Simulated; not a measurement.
# Hf2O6Hg2, PBEsol: a self-consistent calculation at fixed positions

Program: an electronic-structure code (development build), plane waves with its own PAW datasets. The cell is a known structure type with other elements put in, at an estimated volume. It was generated, and needn't be a real material.

## Input

Lengths are in Å, energies in eV and positions fractional. Keys for the starting density, mixing and convergence are left out.

```yaml
crystal:
  lattice:
    - [5.700681, 0.0, 0.0]
    - [-2.850341, 4.936944, 0.0]
    - [-2.850341, 1.645644, 5.116858]
  atoms:
    - { symbol: Hf, position: [0.0, 0.0, 0.0] }
    - { symbol: Hf, position: [0.5, 0.5, 0.5] }
    - { symbol: O, position: [0.1036, 0.306, 0.1581] }
    - { symbol: O, position: [0.694, 0.6395, 0.1581] }
    - { symbol: O, position: [0.3605, 0.8964, 0.1581] }
    - { symbol: O, position: [0.194, 0.3964, 0.6581] }
    - { symbol: O, position: [0.8605, 0.806, 0.6581] }
    - { symbol: O, position: [0.6036, 0.1395, 0.6581] }
    - { symbol: Hg, position: [0.225, 0.775, 0.675] }
    - { symbol: Hg, position: [0.725, 0.275, 0.175] }
kpoints:
  mp_grid: { grid: [4, 4, 4], shift: [0.0, 0.0, 0.0] }
magnetization:
  spin_polarized: false
scf:
  occupations: { method: fermi_dirac }
  lower_state_search: "off"
hamiltonian:
  pseudopotentials: { kind: paw }
  xc: pbesol
basis:
  ecutwfc: 420
```

## Result

- Free energy: -61901.2325 eV per cell, -6190.1232 eV per atom (its zero depends on the PAW datasets)
- Energy extrapolated to zero smearing: -61901.2324 eV per cell
- Valence electrons: 128
- k-points at the start of the run: 13
- Spin: not polarised

Electrons near each atom are the smooth valence density's integral over a sphere (radii in Å: Hf 1.40, O 0.95, Hg 1.40). The spheres may overlap, only waves up to 11 Å⁻¹ are summed, and the values aren't ionic charges.

| Atom | Electrons |
|---|---|
| Hf 1 | 23.95 |
| Hf 2 | 23.95 |
| O 3 | 5.62 |
| O 4 | 5.62 |
| O 5 | 5.62 |
| O 6 | 5.62 |
| O 7 | 5.62 |
| O 8 | 5.62 |
| Hg 9 | 18.66 |
| Hg 10 | 18.66 |

Long-wave Fourier components of the smooth valence density, as its integral over the cell times exp(-iG·r), in electrons:

| h k l | d, Å | Re | Im |
|---|---|---|---|
| 0 1 1 | 4.152 | 14.4 | -5.32 |
| 1 0 -1 | 4.152 | 14.4 | 5.32 |
| 1 -1 0 | 4.152 | 14.4 | -5.32 |
| 1 0 1 | 3.030 | 50.8 | 14.0 |
| 0 1 -1 | 3.030 | 50.8 | -14.0 |
| 1 -1 -2 | 3.030 | 50.8 | -14.0 |
| 1 1 0 | 2.850 | 45.3 | 0.00 |
| 2 -1 -1 | 2.850 | 45.3 | 0.00 |
| 1 -2 -1 | 2.850 | 45.3 | 0.00 |
| 0 0 2 | 2.558 | 8.90 | -39.1 |
| 1 1 1 | 2.490 | -15.6 | -10.2 |
| 2 -1 0 | 2.490 | 15.6 | 10.2 |
| 2 -1 -2 | 2.490 | -15.6 | 10.2 |
| 1 1 -1 | 2.490 | 15.6 | -10.2 |

This state isn't known to be the ground state.
